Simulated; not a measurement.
# Cd6Lu2, r2SCAN: a self-consistent calculation at fixed positions

Program: an electronic-structure code (development build), plane waves with its own PAW datasets. The cell is strained, with displaced atoms. It was generated, and needn't be a real material.

## Input

Lengths are in Å, energies in eV and positions fractional. Keys for the starting density, mixing and convergence are left out.

```yaml
crystal:
  lattice:
    - [3.600664, 5.335238, -0.018134]
    - [3.601058, -5.335505, -0.017803]
    - [0.024014, 0.00015, -4.839235]
  atoms:
    - { symbol: Cd, position: [0.298547, 0.098587, 0.785869] }
    - { symbol: Cd, position: [0.730768, 0.884733, 0.253869] }
    - { symbol: Cd, position: [0.128115, 0.329672, 0.267221] }
    - { symbol: Cd, position: [0.879833, 0.733389, 0.751372] }
    - { symbol: Lu, position: [0.364936, 0.642023, 0.730725] }
    - { symbol: Lu, position: [0.648497, 0.379317, 0.275739] }
    - { symbol: Cd, position: [0.833284, 0.190954, 0.768024] }
    - { symbol: Cd, position: [0.177943, 0.830316, 0.244692] }
kpoints:
  mp_grid: { grid: [3, 3, 4], shift: [0.0, 0.0, 0.0] }
magnetization:
  spin_polarized: false
scf:
  occupations: { method: gaussian, width: 0.1127 }
  lower_state_search: "off"
hamiltonian:
  pseudopotentials: { kind: paw }
  xc: r2scan
basis:
  ecutwfc: 500
```

## Result

- Free energy: -79098.0771 eV per cell, -9887.2596 eV per atom (its zero depends on the PAW datasets)
- Energy extrapolated to zero smearing: -79098.0694 eV per cell
- Valence electrons: 170
- k-points at the start of the run: 19
- Spin: not polarised

Electrons near each atom are the smooth valence density's integral over a sphere (radii in Å: Cd 1.40, Lu 1.40). The spheres may overlap, only waves up to 11 Å⁻¹ are summed, and the values aren't ionic charges.

| Atom | Electrons |
|---|---|
| Cd 1 | 18.82 |
| Cd 2 | 18.83 |
| Cd 3 | 18.82 |
| Cd 4 | 18.86 |
| Lu 5 | 22.74 |
| Lu 6 | 22.72 |
| Cd 7 | 18.79 |
| Cd 8 | 18.83 |

Long-wave Fourier components of the smooth valence density, as its integral over the cell times exp(-iG·r), in electrons:

| h k l | d, Å | Re | Im |
|---|---|---|---|
| 0 1 0 | 5.970 | 2.47 | 4.56 |
| 1 0 0 | 5.969 | 6.65 | 0.64 |
| 1 -1 0 | 5.335 | 3.82 | -0.27 |
| 0 0 1 | 4.839 | -1.80 | -0.30 |
| 1 0 1 | 3.774 | 12.9 | -4.50 |
| 0 1 1 | 3.774 | -2.09 | 4.82 |
| 0 1 -1 | 3.744 | 17.8 | -7.82 |
| 1 0 -1 | 3.744 | -8.02 | 0.40 |
| 1 1 0 | 3.601 | 18.0 | -0.39 |
| 1 -1 1 | 3.584 | -8.30 | -4.48 |
| 1 -1 -1 | 3.584 | 7.95 | -2.46 |
| 1 -2 0 | 3.189 | 0.78 | -15.0 |
| 2 -1 0 | 3.189 | 2.58 | 9.90 |
| 0 2 0 | 2.985 | -34.2 | 11.8 |

This state isn't known to be the ground state.
